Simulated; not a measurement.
# HfO, r2SCAN: a self-consistent calculation at fixed positions

Program: an electronic-structure code (development build), plane waves with its own PAW datasets. The cell is a known structure type with other elements put in, then strained and with its atoms displaced. It was generated, and needn't be a real material.

## Input

Lengths are in Å, energies in eV and positions fractional. Keys for the starting density, mixing and convergence are left out.

```yaml
crystal:
  lattice:
    - [0.084411, 2.304925, 2.275711]
    - [2.298759, 0.10073, 2.259392]
    - [2.39178, 2.381627, 0.007709]
  atoms:
    - { symbol: Hf, position: [0.989298, 0.927102, 0.021364] }
    - { symbol: O, position: [0.41706, 0.524315, 0.527281] }
kpoints:
  mp_grid: { grid: [7, 7, 7], shift: [0.0, 0.0, 0.5] }
magnetization:
  spin_polarized: false
scf:
  occupations: { method: fermi_dirac }
  lower_state_search: "off"
hamiltonian:
  pseudopotentials: { kind: paw }
  xc: r2scan
basis:
  ecutwfc: 500
```

## Result

- Free energy: -16303.0722 eV per cell, -8151.5361 eV per atom (its zero depends on the PAW datasets)
- Energy extrapolated to zero smearing: -16303.0581 eV per cell
- Valence electrons: 32
- k-points at the start of the run: 172
- Spin: not polarised

Electrons near each atom are the smooth valence density's integral over a sphere (radii in Å: Hf 1.40, O 0.95). The spheres may overlap, only waves up to 11 Å⁻¹ are summed, and the values aren't ionic charges.

| Atom | Electrons |
|---|---|
| Hf 1 | 24.33 |
| O 2 | 5.81 |

Long-wave Fourier components of the smooth valence density, as its integral over the cell times exp(-iG·r), in electrons:

| h k l | d, Å | Re | Im |
|---|---|---|---|
| 1 1 1 | 2.712 | 11.0 | 5.41 |
| 0 0 1 | 2.700 | 12.0 | -1.47 |
| 1 0 0 | 2.584 | 12.1 | -0.97 |
| 0 1 0 | 2.559 | 9.95 | 7.48 |
| 0 1 1 | 2.298 | 16.7 | 3.34 |
| 1 0 1 | 2.288 | 17.3 | 0.29 |
| 1 1 0 | 2.264 | 15.3 | 8.23 |
| 1 1 2 | 1.688 | 11.7 | 2.50 |
| 2 1 1 | 1.618 | 9.69 | 5.40 |
| 1 0 -1 | 1.616 | 10.4 | 3.18 |
| 1 2 1 | 1.609 | 8.02 | 6.74 |
| 0 1 -1 | 1.601 | 9.43 | 4.95 |
| 1 -1 0 | 1.562 | 9.36 | -1.94 |
| 0 1 2 | 1.414 | 5.40 | 2.00 |

This state isn't known to be the ground state.
